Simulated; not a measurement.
# Ba3Pt2Br2O5, r2SCAN: a self-consistent calculation at fixed positions

Program: an electronic-structure code (development build), plane waves with its own PAW datasets. The cell is a known structure type with other elements put in, then strained and with its atoms displaced. It was generated, and needn't be a real material.

## Input

Lengths are in Å, energies in eV and positions fractional. Keys for the starting density, mixing and convergence are left out.

```yaml
crystal:
  lattice:
    - [0.002354, 4.15542, -0.004781]
    - [4.163135, 0.002354, 0.003915]
    - [2.07085, 2.093416, -12.646891]
  atoms:
    - { symbol: Ba, position: [0.435219, 0.460606, 0.993446] }
    - { symbol: Ba, position: [0.355371, 0.33886, 0.319998] }
    - { symbol: Ba, position: [0.676034, 0.67171, 0.680192] }
    - { symbol: Pt, position: [0.167628, 0.088392, 0.839415] }
    - { symbol: Pt, position: [0.958532, 0.908225, 0.166781] }
    - { symbol: Br, position: [0.197863, 0.186848, 0.591781] }
    - { symbol: Br, position: [0.836621, 0.845696, 0.415537] }
    - { symbol: O, position: [0.574, 0.110743, 0.815186] }
    - { symbol: O, position: [0.14896, 0.594709, 0.823667] }
    - { symbol: O, position: [0.388023, 0.942207, 0.187076] }
    - { symbol: O, position: [0.934274, 0.372449, 0.186525] }
    - { symbol: O, position: [0.998884, 0.962339, 0.003122] }
kpoints:
  mp_grid: { grid: [5, 5, 2], shift: [0.0, 0.0, 0.0] }
magnetization:
  spin_polarized: false
scf:
  occupations: { method: fermi_dirac }
  lower_state_search: "off"
hamiltonian:
  pseudopotentials: { kind: paw }
  xc: r2scan
basis:
  ecutwfc: 500
```

## Result

- Free energy: -51401.0694 eV per cell, -4283.4225 eV per atom (its zero depends on the PAW datasets)
- Energy extrapolated to zero smearing: -51401.0367 eV per cell
- Valence electrons: 110
- k-points at the start of the run: 26
- Spin: not polarised

Electrons near each atom are the smooth valence density's integral over a sphere (radii in Å: Ba 1.40, Pt 1.40, Br 1.40, O 0.95). The spheres may overlap, only waves up to 11 Å⁻¹ are summed, and the values aren't ionic charges.

| Atom | Electrons |
|---|---|
| Ba 1 | 7.37 |
| Ba 2 | 7.45 |
| Ba 3 | 7.44 |
| Pt 4 | 17.77 |
| Pt 5 | 17.26 |
| Br 6 | 6.23 |
| Br 7 | 6.23 |
| O 8 | 5.96 |
| O 9 | 5.68 |
| O 10 | 5.74 |
| O 11 | 5.68 |
| O 12 | 5.62 |

Long-wave Fourier components of the smooth valence density, as its integral over the cell times exp(-iG·r), in electrons:

| h k l | d, Å | Re | Im |
|---|---|---|---|
| 0 0 1 | 12.646 | 23.5 | -0.04 |
| 0 0 2 | 6.323 | -21.3 | 1.32 |
| 0 0 3 | 4.215 | -24.7 | 3.05 |
| 0 1 0 | 4.109 | 22.2 | -2.45 |
| 0 1 1 | 4.107 | 17.1 | -2.59 |
| 1 0 1 | 4.102 | 18.8 | -15.7 |
| 1 0 0 | 4.099 | 17.1 | -13.3 |
| 0 1 -1 | 3.736 | 3.57 | 1.06 |
| 1 0 2 | 3.731 | 10.8 | -4.11 |
| 0 1 2 | 3.730 | 5.17 | 0.13 |
| 1 0 -1 | 3.724 | 0.11 | -0.19 |
| 0 1 -2 | 3.217 | -14.9 | 2.32 |
| 1 0 3 | 3.215 | -9.32 | 8.39 |
| 0 1 3 | 3.212 | -14.0 | 1.10 |

This state isn't known to be the ground state.
